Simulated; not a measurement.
# Br7PdHg4, BLYP: a self-consistent calculation at fixed positions

Program: an electronic-structure code (development build), plane waves with its own PAW datasets. The cell is a crystal's, with a point defect. It was generated, and needn't be a real material.

## Input

Lengths are in Å, energies in eV and positions fractional. Keys for the starting density, mixing and convergence are left out.

```yaml
crystal:
  lattice:
    - [5.809711, 3.38083, -0.047145]
    - [5.918439, -3.562407, -0.102432]
    - [3.505655, -0.127613, -9.457075]
  atoms:
    - { symbol: Br, position: [0.947094, 0.898961, 0.699914] }
    - { symbol: Br, position: [0.061875, 0.106057, 0.299431] }
    - { symbol: Pd, position: [0.997176, 0.993467, 0.030497] }
    - { symbol: Br, position: [0.314298, 0.35346, 0.516564] }
    - { symbol: Br, position: [0.693418, 0.689345, 0.493556] }
    - { symbol: Br, position: [0.905145, 0.325343, 0.881948] }
    - { symbol: Br, position: [0.637118, 0.061995, 0.137314] }
    - { symbol: Br, position: [0.357444, 0.901932, 0.888393] }
    - { symbol: Hg, position: [0.147391, 0.102793, 0.635719] }
    - { symbol: Hg, position: [0.866329, 0.90067, 0.371545] }
    - { symbol: Hg, position: [0.347692, 0.438866, 0.828977] }
    - { symbol: Hg, position: [0.585575, 0.598361, 0.164819] }
kpoints:
  mp_grid: { grid: [3, 3, 2], shift: [0.5, 0.0, 0.5] }
magnetization:
  spin_polarized: false
scf:
  occupations: { method: fermi_dirac }
  lower_state_search: "off"
hamiltonian:
  pseudopotentials: { kind: paw }
  xc: blyp
total_charge: -1
basis:
  ecutwfc: 420
```

## Result

- Free energy: -81907.7322 eV per cell, -6825.6443 eV per atom (its zero depends on the PAW datasets)
- Energy extrapolated to zero smearing: -81907.6903 eV per cell
- Valence electrons: 148
- k-points at the start of the run: 9
- Spin: not polarised

Electrons near each atom are the smooth valence density's integral over a sphere (radii in Å: Br 1.40, Pd 1.40, Hg 1.40). The spheres may overlap, only waves up to 11 Å⁻¹ are summed, and the values aren't ionic charges.

| Atom | Electrons |
|---|---|
| Br 1 | 6.35 |
| Br 2 | 6.37 |
| Pd 3 | 17.72 |
| Br 4 | 6.21 |
| Br 5 | 6.46 |
| Br 6 | 6.29 |
| Br 7 | 6.32 |
| Br 8 | 6.24 |
| Hg 9 | 18.88 |
| Hg 10 | 19.09 |
| Hg 11 | 18.53 |
| Hg 12 | 18.54 |

Long-wave Fourier components of the smooth valence density, as its integral over the cell times exp(-iG·r), in electrons:

| h k l | d, Å | Re | Im |
|---|---|---|---|
| 0 0 1 | 9.411 | 7.12 | 1.72 |
| 0 1 0 | 5.924 | 23.9 | 0.57 |
| 1 0 0 | 5.799 | 16.3 | -3.20 |
| 1 1 1 | 5.703 | 22.2 | -10.5 |
| 0 1 1 | 5.561 | 12.9 | -8.15 |
| 1 1 0 | 5.471 | 25.9 | -2.97 |
| 1 0 1 | 5.382 | 27.8 | 3.91 |
| 0 0 2 | 4.705 | -3.57 | -1.76 |
| 0 1 -1 | 4.601 | -32.4 | 6.32 |
| 1 0 -1 | 4.587 | -49.4 | -3.78 |
| 1 1 2 | 4.442 | -38.8 | -4.63 |
| 1 1 -1 | 4.129 | 22.4 | 0.28 |
| 0 1 2 | 4.125 | 11.3 | -6.69 |
| 1 0 2 | 4.020 | 12.1 | 7.66 |

This state isn't known to be the ground state.
